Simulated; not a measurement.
# Er2Ni2Al4, PBE: a self-consistent calculation at fixed positions

Program: an electronic-structure code (development build), plane waves with its own PAW datasets. The cell is a known structure type with other elements put in, then strained and with its atoms displaced. It was generated, and needn't be a real material.

## Input

Lengths are in Å, energies in eV and positions fractional. Keys for the starting density, mixing and convergence are left out.

```yaml
crystal:
  lattice:
    - [3.976576, -0.04359, -0.023568]
    - [2.041634, -5.032395, -0.189676]
    - [0.039807, -0.245512, -6.872989]
  atoms:
    - { symbol: Er, position: [0.438925, 0.146254, 0.760064] }
    - { symbol: Er, position: [0.568921, 0.870163, 0.24734] }
    - { symbol: Ni, position: [0.719404, 0.569583, 0.750433] }
    - { symbol: Ni, position: [0.299989, 0.430919, 0.249667] }
    - { symbol: Al, position: [0.1403, 0.699162, 0.954234] }
    - { symbol: Al, position: [0.830309, 0.307355, 0.441604] }
    - { symbol: Al, position: [0.858104, 0.284239, 0.06129] }
    - { symbol: Al, position: [0.139285, 0.700495, 0.564622] }
kpoints:
  mp_grid: { grid: [5, 4, 3], shift: [0.5, 0.5, 0.5] }
magnetization:
  spin_polarized: false
scf:
  occupations: { method: fermi_dirac }
  lower_state_search: "off"
hamiltonian:
  pseudopotentials: { kind: paw }
  xc: pbe
basis:
  ecutwfc: 420
```

## Result

- Free energy: -38005.7832 eV per cell, -4750.7229 eV per atom (its zero depends on the PAW datasets)
- Energy extrapolated to zero smearing: -38005.1918 eV per cell
- Valence electrons: 92
- k-points at the start of the run: 30
- Spin: not polarised

Electrons near each atom are the smooth valence density's integral over a sphere (radii in Å: Er 1.40, Ni 1.38, Al 1.40). The spheres may overlap, only waves up to 11 Å⁻¹ are summed, and the values aren't ionic charges.

| Atom | Electrons |
|---|---|
| Er 1 | 20.09 |
| Er 2 | 20.10 |
| Ni 3 | 17.89 |
| Ni 4 | 17.94 |
| Al 5 | 2.30 |
| Al 6 | 2.30 |
| Al 7 | 2.31 |
| Al 8 | 2.27 |

Long-wave Fourier components of the smooth valence density, as its integral over the cell times exp(-iG·r), in electrons:

| h k l | d, Å | Re | Im |
|---|---|---|---|
| 0 0 1 | 6.860 | 1.76 | -0.17 |
| 0 1 0 | 5.000 | -7.53 | -1.22 |
| 0 1 1 | 4.184 | 12.5 | -2.03 |
| 0 1 -1 | 3.911 | -10.4 | 0.70 |
| 1 1 0 | 3.721 | -32.3 | 2.78 |
| 1 0 0 | 3.668 | -34.9 | 1.33 |
| 0 0 2 | 3.430 | -57.9 | 1.29 |
| 1 1 1 | 3.322 | 12.5 | -0.38 |
| 1 0 -1 | 3.257 | 13.5 | -1.79 |
| 1 1 -1 | 3.222 | -14.6 | 1.19 |
| 1 0 1 | 3.213 | -15.4 | 1.08 |
| 0 1 2 | 2.927 | 7.44 | 1.60 |
| 0 1 -2 | 2.739 | 4.01 | 0.09 |
| 1 2 0 | 2.581 | 7.44 | -0.21 |

This state isn't known to be the ground state.
